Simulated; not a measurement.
# Au2EuS2, a composed functional: a self-consistent calculation at fixed positions

Program: an electronic-structure code (development build), plane waves with its own PAW datasets. The cell is a known structure type with other elements put in, then strained and with its atoms displaced. It was generated, and needn't be a real material.

## Input

Lengths are in Å, energies in eV and positions fractional. Keys for the starting density, mixing and convergence are left out.

```yaml
crystal:
  lattice:
    - [1.98274, 3.607325, 0.024727]
    - [-2.09821, 3.673991, 0.036877]
    - [-0.020116, 0.058884, 6.959224]
  atoms:
    - { symbol: Au, position: [0.389771, 0.254691, 0.432855], spin: 0.0 }
    - { symbol: Au, position: [0.672031, 0.689478, 0.618367], spin: 0.0 }
    - { symbol: Eu, position: [0.987798, 0.979189, 0.995872], spin: 7.0 }
    - { symbol: S, position: [0.377734, 0.325323, 0.738506], spin: 0.0 }
    - { symbol: S, position: [0.627352, 0.741018, 0.236533], spin: 0.0 }
kpoints:
  mp_grid: { grid: [5, 5, 3], shift: [0, 0, 0] }
magnetization:
  spin_polarized: true
scf:
  occupations: { method: fermi_dirac, width: 0.069 }
hamiltonian:
  pseudopotentials: { kind: paw }
  xc: { exchange: pbe, correlation: pbe, exx: { coeff: 0.109 } }
basis:
  ecutwfc: 420
```

## Result

- Free energy: -36871.9911 eV per cell, -7374.3982 eV per atom (its zero depends on the PAW datasets)
- Energy extrapolated to zero smearing: -36871.9905 eV per cell
- Valence electrons: 67
- k-points at the start of the run: 38
- Spin: collinear
- Total spin moment of the cell: about 7.0 μB

Electrons near each atom are the smooth valence density's integral over a sphere (radii in Å: Au 1.40, Eu 1.40, S 1.32). The spheres may overlap, only waves up to 11 Å⁻¹ are summed, and the values aren't ionic charges. The spin moments are the program's own, from other spheres that don't overlap.

| Atom | Electrons | Spin moment, μB |
|---|---|---|
| Au 1 | 18.28 | 0.00 |
| Au 2 | 18.10 | 0.00 |
| Eu 3 | 14.89 | 6.77 |
| S 4 | 5.77 | -0.01 |
| S 5 | 5.50 | -0.03 |

Long-wave Fourier components of the smooth valence density, as its integral over the cell times exp(-iG·r), in electrons:

| h k l | d, Å | Re | Im |
|---|---|---|---|
| 0 0 1 | 6.958 | -13.4 | 4.96 |
| 1 1 0 | 3.639 | -9.32 | 3.34 |
| 0 1 0 | 3.608 | 4.10 | 1.04 |
| 1 0 0 | 3.511 | -10.0 | 4.22 |
| 0 0 2 | 3.479 | 14.3 | -3.75 |
| 1 1 1 | 3.247 | 28.4 | -1.04 |
| 0 1 1 | 3.220 | 6.74 | 0.78 |
| 1 1 -1 | 3.203 | 17.3 | 0.74 |
| 0 1 -1 | 3.186 | 21.3 | 8.44 |
| 1 0 1 | 3.139 | 16.3 | 0.41 |
| 1 0 -1 | 3.130 | 29.2 | 0.13 |
| 1 1 2 | 2.536 | -8.20 | 8.44 |
| 0 1 2 | 2.521 | 25.3 | -1.03 |
| 1 1 -2 | 2.494 | 18.4 | 3.19 |

This state isn't known to be the ground state.
